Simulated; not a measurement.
# In6Ho2, PBE: a self-consistent calculation at fixed positions

Program: an electronic-structure code (development build), plane waves with its own PAW datasets. The cell is a crystal's, with a point defect. It was generated, and needn't be a real material.

## Input

Lengths are in Å, energies in eV and positions fractional. Keys for the starting density, mixing and convergence are left out.

```yaml
crystal:
  lattice:
    - [4.633255, 0.010574, -4.653504]
    - [0.000687, 4.615028, -0.009887]
    - [4.596352, -0.009201, 4.616602]
  atoms:
    - { symbol: In, position: [0.261281, 0.51002, 0.751338] }
    - { symbol: Ho, position: [0.742579, 0.471796, 0.247939] }
    - { symbol: In, position: [0.997114, 0.017034, 0.499383] }
    - { symbol: In, position: [0.505682, 0.99518, 0.011212] }
    - { symbol: In, position: [0.240957, 0.501154, 0.253839] }
    - { symbol: In, position: [0.764915, 0.492181, 0.748342] }
    - { symbol: Ho, position: [0.000578, 0.000307, 0.99563] }
    - { symbol: In, position: [0.495096, 0.003305, 0.495517] }
kpoints:
  mp_grid: { grid: [3, 4, 3], shift: [0.5, 0.5, 0.0] }
magnetization:
  spin_polarized: false
scf:
  occupations: { method: fermi_dirac }
  lower_state_search: "off"
hamiltonian:
  pseudopotentials: { kind: paw }
  xc: pbe
basis:
  ecutwfc: 420
```

## Result

- Free energy: -56223.1039 eV per cell, -7027.8880 eV per atom (its zero depends on the PAW datasets)
- Energy extrapolated to zero smearing: -56222.4161 eV per cell
- Valence electrons: 120
- k-points at the start of the run: 18
- Spin: not polarised

Electrons near each atom are the smooth valence density's integral over a sphere (radii in Å: In 1.40, Ho 1.40). The spheres may overlap, only waves up to 11 Å⁻¹ are summed, and the values aren't ionic charges.

| Atom | Electrons |
|---|---|
| In 1 | 11.43 |
| Ho 2 | 19.02 |
| In 3 | 11.50 |
| In 4 | 11.50 |
| In 5 | 11.49 |
| In 6 | 11.49 |
| Ho 7 | 19.01 |
| In 8 | 11.44 |

Long-wave Fourier components of the smooth valence density, as its integral over the cell times exp(-iG·r), in electrons:

| h k l | d, Å | Re | Im |
|---|---|---|---|
| 1 0 0 | 6.567 | 7.47 | 7.60 |
| 0 0 1 | 6.514 | 7.34 | -8.06 |
| 1 0 -1 | 4.635 | -0.06 | -1.20 |
| 0 1 0 | 4.615 | 0.23 | -3.81 |
| 1 0 1 | 4.615 | 13.8 | 2.57 |
| 1 1 0 | 3.781 | 10.3 | -7.15 |
| 0 1 -1 | 3.771 | 9.39 | -4.45 |
| 1 -1 0 | 3.770 | 2.65 | -5.09 |
| 0 1 1 | 3.761 | 3.77 | 7.17 |
| 2 0 0 | 3.283 | 0.30 | 0.51 |
| 1 1 -1 | 3.277 | 12.0 | 1.46 |
| 1 1 1 | 3.264 | 0.52 | -0.37 |
| 1 -1 -1 | 3.263 | 12.4 | -2.78 |
| 1 -1 1 | 3.263 | 0.14 | 2.15 |

This state isn't known to be the ground state.
